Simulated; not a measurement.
# Ba4Mo2, r2SCAN: a self-consistent calculation at fixed positions

Program: an electronic-structure code (development build), plane waves with its own PAW datasets. The cell is a known structure type with other elements put in, at an estimated volume. It was generated, and needn't be a real material.

## Input

Lengths are in Å, energies in eV and positions fractional. Keys for the starting density, mixing and convergence are left out.

```yaml
crystal:
  lattice:
    - [6.967958, 0.0, 0.0]
    - [0.0, 6.967958, 0.0]
    - [0.0, 0.0, 4.044529]
  atoms:
    - { symbol: Ba, position: [0.3018, 0.3018, 0.0] }
    - { symbol: Ba, position: [0.1982, 0.8018, 0.5] }
    - { symbol: Ba, position: [0.6982, 0.6982, 0.0] }
    - { symbol: Ba, position: [0.8018, 0.1982, 0.5] }
    - { symbol: Mo, position: [0.0, 0.0, 0.0] }
    - { symbol: Mo, position: [0.5, 0.5, 0.5] }
kpoints:
  mp_grid: { grid: [3, 3, 5], shift: [0.0, 0.0, 0.5] }
magnetization:
  spin_polarized: false
scf:
  occupations: { method: fermi_dirac }
  lower_state_search: "off"
hamiltonian:
  pseudopotentials: { kind: paw }
  xc: r2scan
basis:
  ecutwfc: 500
```

## Result

- Free energy: -33783.8993 eV per cell, -5630.6499 eV per atom (its zero depends on the PAW datasets)
- Energy extrapolated to zero smearing: -33783.7292 eV per cell
- Valence electrons: 68
- k-points at the start of the run: 9
- Spin: not polarised

Electrons near each atom are the smooth valence density's integral over a sphere (radii in Å: Ba 1.40, Mo 1.40). The spheres may overlap, only waves up to 11 Å⁻¹ are summed, and the values aren't ionic charges.

| Atom | Electrons |
|---|---|
| Ba 1 | 7.59 |
| Ba 2 | 7.59 |
| Ba 3 | 7.59 |
| Ba 4 | 7.59 |
| Mo 5 | 12.90 |
| Mo 6 | 12.90 |

Long-wave Fourier components of the smooth valence density, as its integral over the cell times exp(-iG·r), in electrons:

| h k l | d, Å | Re | Im |
|---|---|---|---|
| 1 1 0 | 4.927 | 25.2 | 0.00 |
| 1 -1 0 | 4.927 | 25.2 | 0.00 |
| 0 1 1 | 3.498 | 12.5 | 0.00 |
| 0 1 -1 | 3.498 | 12.5 | 0.00 |
| 1 0 1 | 3.498 | 12.5 | 0.00 |
| 1 0 -1 | 3.498 | 12.5 | 0.00 |
| 0 2 0 | 3.484 | 4.02 | 0.00 |
| 2 0 0 | 3.484 | 4.02 | 0.00 |
| 1 1 1 | 3.126 | -13.1 | 0.00 |
| 1 1 -1 | 3.126 | -13.1 | 0.00 |
| 1 -1 1 | 3.126 | 13.1 | 0.00 |
| 1 -1 -1 | 3.126 | 13.1 | 0.00 |
| 1 2 0 | 3.116 | 8.25 | 0.00 |
| 1 -2 0 | 3.116 | -8.25 | 0.00 |

This state isn't known to be the ground state.
